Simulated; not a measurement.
# Mn2Br6Cs2, PBE: a self-consistent calculation at fixed positions

Program: an electronic-structure code (development build), plane waves with its own PAW datasets. The cell matches entry 1532232 of the Crystallography Open Database, at 1.005 times its volume per atom.

## Input

Lengths are in Å, energies in eV and positions fractional. Keys for the starting density, mixing and convergence are left out.

```yaml
crystal:
  lattice:
    - [3.814987, 6.607749, 0.0]
    - [-3.814987, 6.607749, 0.0]
    - [0.0, 0.0, 6.529246]
  atoms:
    - { symbol: Mn, position: [0.0, 0.0, 0.0] }
    - { symbol: Mn, position: [0.0, 0.0, 0.5] }
    - { symbol: Br, position: [0.153, 0.153, 0.25] }
    - { symbol: Br, position: [0.847, 0.306, 0.75] }
    - { symbol: Br, position: [0.694, 0.153, 0.25] }
    - { symbol: Br, position: [0.847, 0.847, 0.75] }
    - { symbol: Br, position: [0.153, 0.694, 0.25] }
    - { symbol: Br, position: [0.306, 0.847, 0.75] }
    - { symbol: Cs, position: [0.3333, 0.3334, 0.75] }
    - { symbol: Cs, position: [0.6666, 0.6667, 0.25] }
kpoints:
  mp_grid: { grid: [3, 3, 3], shift: [0.0, 0.0, 0.0] }
magnetization:
  spin_polarized: false
scf:
  occupations: { method: fermi_dirac }
  lower_state_search: "off"
hamiltonian:
  pseudopotentials: { kind: paw }
  xc: pbe
basis:
  ecutwfc: 420
```

## Result

- Free energy: -35846.3772 eV per cell, -3584.6377 eV per atom (its zero depends on the PAW datasets)
- Energy extrapolated to zero smearing: -35846.1841 eV per cell
- Valence electrons: 90
- k-points at the start of the run: 8
- Spin: not polarised

Electrons near each atom are the smooth valence density's integral over a sphere (radii in Å: Mn 1.40, Br 1.40, Cs 1.40). The spheres may overlap, only waves up to 11 Å⁻¹ are summed, and the values aren't ionic charges.

| Atom | Electrons |
|---|---|
| Mn 1 | 14.22 |
| Mn 2 | 14.22 |
| Br 3 | 6.09 |
| Br 4 | 6.09 |
| Br 5 | 6.09 |
| Br 6 | 6.09 |
| Br 7 | 6.09 |
| Br 8 | 6.09 |
| Cs 9 | 6.68 |
| Cs 10 | 6.68 |

Long-wave Fourier components of the smooth valence density, as its integral over the cell times exp(-iG·r), in electrons:

| h k l | d, Å | Re | Im |
|---|---|---|---|
| 0 1 0 | 6.608 | 29.9 | 0.00 |
| 1 0 0 | 6.608 | 29.9 | 0.00 |
| 1 1 0 | 6.608 | 29.9 | 0.00 |
| 0 1 1 | 4.644 | 2.56 | 0.00 |
| 0 1 -1 | 4.644 | -2.56 | 0.00 |
| 1 0 1 | 4.644 | 2.56 | 0.00 |
| 1 0 -1 | 4.644 | -2.56 | 0.00 |
| 1 1 1 | 4.644 | -2.56 | 0.00 |
| 1 1 -1 | 4.644 | 2.56 | 0.00 |
| 1 -1 0 | 3.815 | 24.4 | 0.01 |
| 1 2 0 | 3.815 | 24.4 | 0.00 |
| 2 1 0 | 3.815 | 24.4 | 0.00 |
| 0 2 0 | 3.304 | 8.54 | 0.00 |
| 2 0 0 | 3.304 | 8.54 | 0.00 |

This state isn't known to be the ground state.
